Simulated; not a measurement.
# Ca4C6Li2H2, PBE: a self-consistent calculation at fixed positions

Program: an electronic-structure code (development build), plane waves with its own PAW datasets. The cell is strained, with displaced atoms. It was generated, and needn't be a real material.

## Input

Lengths are in Å, energies in eV and positions fractional. Keys for the starting density, mixing and convergence are left out.

```yaml
crystal:
  lattice:
    - [6.647318, 0.155472, 0.048358]
    - [0.155472, 6.616873, -0.108351]
    - [0.026589, -0.059574, 3.6605]
  atoms:
    - { symbol: Ca, position: [0.185193, 0.678951, 0.503355] }
    - { symbol: Ca, position: [0.315848, 0.182802, 0.500243] }
    - { symbol: Ca, position: [0.821157, 0.314154, 0.497127] }
    - { symbol: Ca, position: [0.683161, 0.813566, 0.493892] }
    - { symbol: C, position: [0.637342, 0.141281, 0.00557] }
    - { symbol: C, position: [0.859464, 0.641031, 0.996638] }
    - { symbol: C, position: [0.364656, 0.865242, 0.999635] }
    - { symbol: C, position: [0.139113, 0.357006, 0.997061] }
    - { symbol: C, position: [0.002385, 0.494764, 0.999902] }
    - { symbol: C, position: [0.49919, 0.997586, 0.006082] }
    - { symbol: Li, position: [0.003324, 0.002179, 0.001268] }
    - { symbol: Li, position: [0.494801, 0.498824, 0.998944] }
    - { symbol: H, position: [0.995937, 0.999378, 0.499087] }
    - { symbol: H, position: [0.502984, 0.497255, 0.508803] }
kpoints:
  mp_grid: { grid: [3, 3, 5], shift: [0.0, 0.0, 0.5] }
magnetization:
  spin_polarized: false
scf:
  occupations: { method: fermi_dirac }
  lower_state_search: "off"
hamiltonian:
  pseudopotentials: { kind: paw }
  xc: pbe
basis:
  ecutwfc: 420
```

## Result

- Free energy: -9217.1569 eV per cell, -658.3684 eV per atom (its zero depends on the PAW datasets)
- Energy extrapolated to zero smearing: -9217.1568 eV per cell
- Valence electrons: 72
- k-points at the start of the run: 23
- Spin: not polarised

Electrons near each atom are the smooth valence density's integral over a sphere (radii in Å: Ca 1.40, C 1.06, Li 1.40, H 0.66). The spheres may overlap, only waves up to 11 Å⁻¹ are summed, and the values aren't ionic charges.

| Atom | Electrons |
|---|---|
| Ca 1 | 8.62 |
| Ca 2 | 8.70 |
| Ca 3 | 8.65 |
| Ca 4 | 8.69 |
| C 5 | 4.12 |
| C 6 | 4.20 |
| C 7 | 4.28 |
| C 8 | 4.37 |
| C 9 | 4.90 |
| C 10 | 4.80 |
| Li 11 | 2.94 |
| Li 12 | 2.94 |
| H 13 | 0.68 |
| H 14 | 0.68 |

Long-wave Fourier components of the smooth valence density, as its integral over the cell times exp(-iG·r), in electrons:

| h k l | d, Å | Re | Im |
|---|---|---|---|
| 1 0 0 | 6.641 | 0.01 | -0.24 |
| 0 1 0 | 6.609 | -0.05 | -0.34 |
| 1 1 0 | 4.799 | -10.7 | -0.37 |
| 1 -1 0 | 4.578 | -9.80 | 0.62 |
| 0 0 1 | 3.659 | -6.44 | -0.26 |
| 2 0 0 | 3.321 | -7.65 | 0.29 |
| 0 2 0 | 3.304 | -8.04 | -0.26 |
| 0 1 -1 | 3.247 | 0.32 | 0.30 |
| 1 0 1 | 3.226 | 0.32 | 0.18 |
| 1 0 -1 | 3.183 | -0.67 | -0.29 |
| 0 1 1 | 3.157 | 0.15 | -0.50 |
| 2 1 0 | 3.025 | 8.05 | -0.14 |
| 1 2 0 | 3.016 | -7.98 | -0.66 |
| 1 1 -1 | 2.928 | -2.49 | -0.26 |

This state isn't known to be the ground state.
